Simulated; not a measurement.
# YF, PBE: a self-consistent calculation at fixed positions

Program: an electronic-structure code (development build), plane waves with its own PAW datasets. The cell is a known structure type with other elements put in, at an estimated volume. It was generated, and needn't be a real material.

## Input

Lengths are in Å, energies in eV and positions fractional. Keys for the starting density, mixing and convergence are left out.

```yaml
crystal:
  lattice:
    - [0.0, 2.400805, 2.400805]
    - [2.400805, 0.0, 2.400805]
    - [2.400805, 2.400805, 0.0]
  atoms:
    - { symbol: "Y", position: [0.0, 0.0, 0.0] }
    - { symbol: F, position: [0.5, 0.5, 0.5] }
kpoints:
  mp_grid: { grid: [6, 6, 6], shift: [0.0, 0.0, 0.0] }
magnetization:
  spin_polarized: false
scf:
  occupations: { method: fermi_dirac, width: 0.0462 }
  lower_state_search: "off"
hamiltonian:
  pseudopotentials: { kind: paw }
  xc: pbe
basis:
  ecutwfc: 420
```

## Result

- Free energy: -4657.8470 eV per cell, -2328.9235 eV per atom (its zero depends on the PAW datasets)
- Energy extrapolated to zero smearing: -4657.8391 eV per cell
- Valence electrons: 18
- k-points at the start of the run: 16
- Spin: not polarised

Electrons near each atom are the smooth valence density's integral over a sphere (radii in Å: Y 1.40, F 0.96). The spheres may overlap, only waves up to 11 Å⁻¹ are summed, and the values aren't ionic charges.

| Atom | Electrons |
|---|---|
| Y 1 | 9.21 |
| F 2 | 6.78 |

Long-wave Fourier components of the smooth valence density, as its integral over the cell times exp(-iG·r), in electrons:

| h k l | d, Å | Re | Im |
|---|---|---|---|
| 0 0 1 | 2.772 | -0.33 | 0.00 |
| 0 1 0 | 2.772 | -0.33 | 0.00 |
| 1 0 0 | 2.772 | -0.33 | 0.00 |
| 1 1 1 | 2.772 | -0.33 | 0.00 |
| 0 1 1 | 2.401 | 8.55 | 0.00 |
| 1 0 1 | 2.401 | 8.55 | 0.00 |
| 1 1 0 | 2.401 | 8.55 | 0.00 |
| 1 2 1 | 1.698 | 5.18 | 0.00 |
| 2 1 1 | 1.698 | 5.18 | 0.00 |
| 0 1 -1 | 1.698 | 5.18 | 0.00 |
| 1 0 -1 | 1.698 | 5.18 | 0.00 |
| 1 1 2 | 1.698 | 5.18 | 0.00 |
| 1 -1 0 | 1.698 | 5.18 | 0.00 |
| 0 1 2 | 1.448 | -1.48 | 0.00 |

This state isn't known to be the ground state.
